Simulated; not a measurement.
# S4Sr2, a composed functional: a self-consistent calculation at fixed positions

Program: an electronic-structure code (development build), plane waves with its own PAW datasets. The cell is a known structure type with other elements put in, at an estimated volume. It was generated, and needn't be a real material.

## Input

Lengths are in Å, energies in eV and positions fractional. Keys for the starting density, mixing and convergence are left out.

```yaml
crystal:
  lattice:
    - [0.0, 4.233747, 4.233747]
    - [4.233747, 0.0, 4.233747]
    - [4.233747, 4.233747, 0.0]
  atoms:
    - { symbol: S, position: [0.625, 0.625, 0.625] }
    - { symbol: S, position: [0.125, 0.625, 0.625] }
    - { symbol: S, position: [0.625, 0.625, 0.125] }
    - { symbol: S, position: [0.625, 0.125, 0.625] }
    - { symbol: Sr, position: [0.0, 0.0, 0.0] }
    - { symbol: Sr, position: [0.25, 0.25, 0.25] }
kpoints:
  mp_grid: { grid: [2, 2, 2], shift: [0, 0, 0] }
magnetization:
  spin_polarized: false
scf:
  occupations: { method: gaussian, width: 0.1004 }
hamiltonian:
  pseudopotentials: { kind: paw }
  xc:
    exchange: hjs_pbesol
    correlation: pbesol
    exx: { coeff: 0.171, omega: 0.294 }
basis:
  ecutwfc: 420
```

## Result

The hybrid ran on the mesh above. Its free energy and density were then corrected to a 4×4×4 mesh, by adding the change that a PBEsol run showed between the two meshes.

- Free energy: -10564.8170 eV per cell, -1760.8028 eV per atom (its zero depends on the PAW datasets)
- Valence electrons: 44
- k-points at the start of the run: 3
- Spin: not polarised

Electrons near each atom are the smooth valence density's integral over a sphere (radii in Å: S 1.32, Sr 1.40). The spheres may overlap, only waves up to 11 Å⁻¹ are summed, and the values aren't ionic charges.

| Atom | Electrons |
|---|---|
| S 1 | 5.02 |
| S 2 | 5.02 |
| S 3 | 5.02 |
| S 4 | 5.02 |
| Sr 5 | 7.92 |
| Sr 6 | 7.92 |

Long-wave Fourier components of the smooth valence density, as the integral over the cell of the density times exp(-iG·r), in electrons:

| h k l | d, Å | Re | Im |
|---|---|---|---|
| 0 0 1 | 4.889 | 0.58 | -0.58 |
| 0 1 0 | 4.889 | 0.58 | -0.58 |
| 1 0 0 | 4.889 | 0.58 | -0.58 |
| 1 1 1 | 4.889 | 0.58 | 0.58 |
| 0 1 -1 | 2.994 | 8.86 | 0.00 |
| 1 0 -1 | 2.994 | 8.86 | 0.00 |
| 1 1 2 | 2.994 | 8.86 | 0.00 |
| 1 2 1 | 2.994 | 8.86 | 0.00 |
| 1 -1 0 | 2.994 | 8.86 | 0.00 |
| 2 1 1 | 2.994 | 8.86 | 0.00 |
| 0 1 2 | 2.553 | 6.43 | 6.43 |
| 0 2 1 | 2.553 | 6.43 | 6.43 |
| 1 0 2 | 2.553 | 6.43 | 6.43 |
| 1 1 -1 | 2.553 | 6.43 | -6.43 |

This state isn't known to be the ground state.
